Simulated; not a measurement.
# YRh3B, a composed functional: a self-consistent calculation at fixed positions

Program: an electronic-structure code (development build), plane waves with its own PAW datasets. The cell is strained, with displaced atoms. It was generated, and needn't be a real material.

## Input

Lengths are in Å, energies in eV and positions fractional. Keys for the starting density, mixing and convergence are left out.

```yaml
crystal:
  lattice:
    - [4.131329, 0.003564, -0.026174]
    - [0.003564, 4.173443, -0.017377]
    - [-0.026174, -0.017377, 4.154926]
  atoms:
    - { symbol: "Y", position: [0.00472, 0.992102, 0.008863], spin: 0.0 }
    - { symbol: Rh, position: [0.992979, 0.504835, 0.504884], spin: 1.0 }
    - { symbol: Rh, position: [0.49812, 0.003523, 0.497376], spin: 1.0 }
    - { symbol: Rh, position: [0.499735, 0.49716, 0.001778], spin: 1.0 }
    - { symbol: B, position: [0.498527, 0.498875, 0.499712], spin: 0.0 }
kpoints:
  mp_grid: { grid: [4, 4, 4], shift: [0, 0, 0] }
magnetization:
  spin_polarized: true
scf:
  occupations: { method: fermi_dirac }
hamiltonian:
  pseudopotentials: { kind: paw }
  xc:
    exchange: pbe
    correlation: pbe
    exx: { coeff: 0.471, omega: 0.28 }
basis:
  ecutwfc: 420
```

## Result

- Free energy: -23234.4903 eV per cell, -4646.8981 eV per atom (its zero depends on the PAW datasets)
- Energy extrapolated to zero smearing: -23234.4779 eV per cell
- Valence electrons: 65
- k-points at the start of the run: 36
- Spin: collinear
- Total spin moment of the cell: about 0.8 μB

Electrons near each atom are the smooth valence density's integral over a sphere (radii in Å: Y 1.40, Rh 1.40, B 1.15). The spheres may overlap, only waves up to 11 Å⁻¹ are summed, and the values aren't ionic charges. The spin moments are the program's own, from other spheres that don't overlap.

| Atom | Electrons | Spin moment, μB |
|---|---|---|
| Y 1 | 8.90 | -0.09 |
| Rh 2 | 16.62 | 0.42 |
| Rh 3 | 16.59 | 0.44 |
| Rh 4 | 16.60 | 0.44 |
| B 5 | 3.46 | -0.09 |

Long-wave Fourier components of the smooth valence density, as its integral over the cell times exp(-iG·r), in electrons:

| h k l | d, Å | Re | Im |
|---|---|---|---|
| 0 1 0 | 4.173 | -8.11 | 0.21 |
| 0 0 1 | 4.155 | -8.10 | -0.37 |
| 1 0 0 | 4.131 | -8.09 | 0.18 |
| 0 1 -1 | 2.957 | -4.28 | 0.66 |
| 1 0 -1 | 2.948 | -4.23 | -0.84 |
| 1 1 0 | 2.938 | -4.26 | 0.29 |
| 1 -1 0 | 2.933 | -4.24 | -1.73 |
| 0 1 1 | 2.932 | -4.27 | -0.67 |
| 1 0 1 | 2.911 | -4.27 | -0.16 |
| 1 1 -1 | 2.416 | 28.8 | 0.70 |
| 1 -1 -1 | 2.400 | 28.6 | 0.93 |
| 1 -1 1 | 2.393 | 28.5 | 0.07 |
| 1 1 1 | 2.382 | 28.4 | -0.17 |
| 0 2 0 | 2.087 | 24.8 | -0.19 |

This state isn't known to be the ground state.
